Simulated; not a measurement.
# Rh2LuSi2, PBE: a self-consistent calculation at fixed positions

Program: an electronic-structure code (development build), plane waves with its own PAW datasets. The cell matches entry 1537999 of the Crystallography Open Database, at 0.990 times its volume per atom.

## Input

Lengths are in Å, energies in eV and positions fractional. Keys for the starting density, mixing and convergence are left out.

```yaml
crystal:
  lattice:
    - [0.0, 3.987186, 0.0]
    - [3.987186, 0.0, 0.0]
    - [1.993593, 1.993593, -4.919191]
  atoms:
    - { symbol: Rh, position: [0.75, 0.25, 0.5] }
    - { symbol: Rh, position: [0.25, 0.75, 0.5] }
    - { symbol: Lu, position: [0.0, 0.0, 0.0] }
    - { symbol: Si, position: [0.362, 0.362, 0.276] }
    - { symbol: Si, position: [0.638, 0.638, 0.724] }
kpoints:
  mp_grid: { grid: [5, 5, 4], shift: [0.0, 0.0, 0.0] }
magnetization:
  spin_polarized: false
scf:
  occupations: { method: fermi_dirac }
  lower_state_search: "off"
hamiltonian:
  pseudopotentials: { kind: paw }
  xc: pbe
basis:
  ecutwfc: 420
```

## Result

- Free energy: -28814.4908 eV per cell, -5762.8982 eV per atom (its zero depends on the PAW datasets)
- Energy extrapolated to zero smearing: -28814.4523 eV per cell
- Valence electrons: 67
- k-points at the start of the run: 33
- Spin: not polarised

Electrons near each atom are the smooth valence density's integral over a sphere (radii in Å: Rh 1.40, Lu 1.40, Si 1.40). The spheres may overlap, only waves up to 11 Å⁻¹ are summed, and the values aren't ionic charges.

| Atom | Electrons |
|---|---|
| Rh 1 | 16.89 |
| Rh 2 | 16.89 |
| Lu 3 | 22.82 |
| Si 4 | 4.22 |
| Si 5 | 4.22 |

Long-wave Fourier components of the smooth valence density, as its integral over the cell times exp(-iG·r), in electrons:

| h k l | d, Å | Re | Im |
|---|---|---|---|
| 0 0 1 | 4.919 | -7.92 | 0.00 |
| 0 1 0 | 3.695 | 16.8 | 0.00 |
| 1 0 0 | 3.695 | 16.8 | 0.00 |
| 0 1 1 | 3.695 | 16.8 | 0.00 |
| 1 0 1 | 3.695 | 16.8 | 0.00 |
| 1 1 1 | 2.819 | -2.08 | 0.00 |
| 1 -1 0 | 2.819 | -2.09 | 0.00 |
| 0 1 2 | 2.533 | 16.4 | 0.00 |
| 0 1 -1 | 2.533 | 16.4 | 0.00 |
| 1 0 2 | 2.533 | 16.4 | 0.00 |
| 1 0 -1 | 2.533 | 16.4 | 0.00 |
| 0 0 2 | 2.460 | 31.5 | 0.00 |
| 1 1 0 | 2.446 | 32.2 | 0.00 |
| 1 1 2 | 2.446 | 32.2 | 0.00 |

This state isn't known to be the ground state.
